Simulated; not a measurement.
# V2F6, PBE +U: a self-consistent calculation at fixed positions

Program: an electronic-structure code (development build), plane waves with its own PAW datasets. The cell is a known structure type with other elements put in, at an estimated volume. It was generated, and needn't be a real material.

## Input

Lengths are in Å, energies in eV and positions fractional. Keys for the starting density, mixing and convergence are left out.

```yaml
crystal:
  lattice:
    - [0.0, 3.90795759, 3.90795759]
    - [3.90795759, 0.0, 3.90795759]
    - [3.90795759, 3.90795759, 0.0]
  symmetry: { detect: false, time_reversal: true }
  atoms:
    - { symbol: V, position: [0.0, 0.0, 0.0], spin: 2.0 }
    - { symbol: V, position: [0.5, 0.5, 0.5], spin: -2.0 }
    - { symbol: F, position: [0.75, 0.25, 0.25] }
    - { symbol: F, position: [0.25, 0.75, 0.75] }
    - { symbol: F, position: [0.25, 0.75, 0.25] }
    - { symbol: F, position: [0.75, 0.25, 0.75] }
    - { symbol: F, position: [0.25, 0.25, 0.75] }
    - { symbol: F, position: [0.75, 0.75, 0.25] }
kpoints:
  mp_grid: { grid: [4, 4, 4], shift: [0.0, 0.0, 0.0] }
magnetization:
  spin_polarized: true
scf:
  occupations: { method: fermi_dirac }
hamiltonian:
  pseudopotentials: { kind: paw }
  xc: pbe
  hubbard:
    projectors: all-electron-ortho-atomic
    sites: [{ species: V, l: d, u_eff: 5.4 }]
basis:
  ecutwfc: 420
```

## Result

- Free energy: -10676.0274 eV per cell, -1334.5034 eV per atom (its zero depends on the PAW datasets)
- Energy extrapolated to zero smearing: -10676.0274 eV per cell
- Valence electrons: 68
- k-points at the start of the run: 36
- Spin: collinear
- Total spin moment of the cell: about 0.0 μB

Electrons near each atom are the smooth valence density's integral over a sphere (radii in Å: V 1.40, F 0.96). The spheres may overlap, only waves up to 11 Å⁻¹ are summed, and the values aren't ionic charges. The spin moments are the program's own, from other spheres that don't overlap.

| Atom | Electrons | Spin moment, μB |
|---|---|---|
| V 1 | 12.61 | 1.55 |
| V 2 | 12.61 | -1.55 |
| F 3 | 6.77 | 0.00 |
| F 4 | 6.77 | 0.00 |
| F 5 | 6.77 | 0.00 |
| F 6 | 6.77 | 0.00 |
| F 7 | 6.77 | 0.00 |
| F 8 | 6.77 | 0.00 |

Long-wave Fourier components of the smooth valence density, as the integral over the cell of the density times exp(-iG·r), in electrons:

| h k l | d, Å | Re | Im |
|---|---|---|---|
| 0 1 0 | 4.513 | 0.04 | 0.00 |
| 1 0 0 | 4.513 | -0.04 | 0.00 |
| 0 1 1 | 3.908 | 31.0 | 0.00 |
| 1 0 1 | 3.908 | 31.0 | 0.00 |
| 1 1 0 | 3.908 | 31.0 | 0.00 |
| 0 1 -1 | 2.763 | 4.79 | 0.00 |
| 1 0 -1 | 2.763 | 4.79 | 0.00 |
| 1 1 2 | 2.763 | 4.68 | 0.00 |
| 1 2 1 | 2.763 | 4.79 | 0.00 |
| 1 -1 0 | 2.763 | 4.90 | 0.00 |
| 2 1 1 | 2.763 | 4.79 | 0.00 |
| 0 1 2 | 2.357 | -0.07 | 0.00 |
| 0 2 1 | 2.357 | 0.06 | 0.00 |
| 1 0 2 | 2.357 | 0.07 | 0.00 |

This state isn't known to be the ground state.
